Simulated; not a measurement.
# Ti10Au2Cr4, r2SCAN: a self-consistent calculation at fixed positions

Program: an electronic-structure code (development build), plane waves with its own PAW datasets. The cell is a known structure type with other elements put in, at an estimated volume. It was generated, and needn't be a real material.

## Input

Lengths are in Å, energies in eV and positions fractional. Keys for the starting density, mixing and convergence are left out.

```yaml
crystal:
  lattice:
    - [0.0, 0.0, 4.99115]
    - [4.924463, -4.924463, 2.495575]
    - [4.924463, 4.924463, -2.495575]
  atoms:
    - { symbol: Ti, position: [0.2105, 0.8587, 0.2797] }
    - { symbol: Ti, position: [0.0692, 0.7203, 0.8587] }
    - { symbol: Ti, position: [0.7895, 0.1413, 0.7203] }
    - { symbol: Ti, position: [0.9308, 0.2797, 0.1413] }
    - { symbol: Ti, position: [0.2895, 0.2797, 0.8587] }
    - { symbol: Ti, position: [0.4308, 0.8587, 0.7203] }
    - { symbol: Ti, position: [0.7105, 0.7203, 0.1413] }
    - { symbol: Ti, position: [0.5692, 0.1413, 0.2797] }
    - { symbol: Ti, position: [0.75, 0.5, 0.5] }
    - { symbol: Ti, position: [0.25, 0.5, 0.5] }
    - { symbol: Au, position: [0.25, 0.0, 0.0] }
    - { symbol: Au, position: [0.75, 0.0, 0.0] }
    - { symbol: Cr, position: [0.6635, 0.5, 0.827] }
    - { symbol: Cr, position: [0.1635, 0.173, 0.5] }
    - { symbol: Cr, position: [0.3365, 0.5, 0.173] }
    - { symbol: Cr, position: [0.8365, 0.827, 0.5] }
kpoints:
  mp_grid: { grid: [4, 3, 3], shift: [0.0, 0.5, 0.5] }
magnetization:
  spin_polarized: false
scf:
  occupations: { method: methfessel_paxton, width: 0.0114 }
  lower_state_search: "off"
hamiltonian:
  pseudopotentials: { kind: paw }
  xc: r2scan
basis:
  ecutwfc: 500
```

## Result

- Free energy: -64894.8309 eV per cell, -4055.9269 eV per atom (its zero depends on the PAW datasets)
- Energy extrapolated to zero smearing: -64894.8309 eV per cell
- Valence electrons: 214
- k-points at the start of the run: 14
- Spin: not polarised

Electrons near each atom are the smooth valence density's integral over a sphere (radii in Å: Ti 1.40, Au 1.40, Cr 1.40). The spheres may overlap, only waves up to 11 Å⁻¹ are summed, and the values aren't ionic charges.

| Atom | Electrons |
|---|---|
| Ti 1 | 11.14 |
| Ti 2 | 11.14 |
| Ti 3 | 11.14 |
| Ti 4 | 11.14 |
| Ti 5 | 11.14 |
| Ti 6 | 11.14 |
| Ti 7 | 11.14 |
| Ti 8 | 11.14 |
| Ti 9 | 11.17 |
| Ti 10 | 11.17 |
| Au 11 | 18.83 |
| Au 12 | 18.83 |
| Cr 13 | 13.50 |
| Cr 14 | 13.50 |
| Cr 15 | 13.50 |
| Cr 16 | 13.50 |

Long-wave Fourier components of the smooth valence density, as its integral over the cell times exp(-iG·r), in electrons:

| h k l | d, Å | Re | Im |
|---|---|---|---|
| 0 0 1 | 6.964 | 18.2 | 0.00 |
| 0 1 0 | 6.964 | 18.2 | 0.00 |
| 0 1 1 | 4.925 | 19.5 | 0.00 |
| 0 1 -1 | 4.925 | 19.5 | 0.00 |
| 0 0 2 | 3.482 | 14.3 | 0.00 |
| 0 2 0 | 3.482 | 14.3 | 0.00 |
| 1 0 1 | 3.303 | -13.4 | 0.00 |
| 1 0 -2 | 3.303 | 13.4 | 0.00 |
| 1 1 1 | 3.303 | 13.4 | 0.00 |
| 1 1 -2 | 3.303 | -13.4 | 0.00 |
| 1 2 0 | 3.303 | -13.4 | 0.00 |
| 1 2 -1 | 3.303 | 13.4 | 0.00 |
| 1 -1 0 | 3.303 | 13.4 | 0.00 |
| 1 -1 -1 | 3.303 | -13.4 | 0.00 |

This state isn't known to be the ground state.
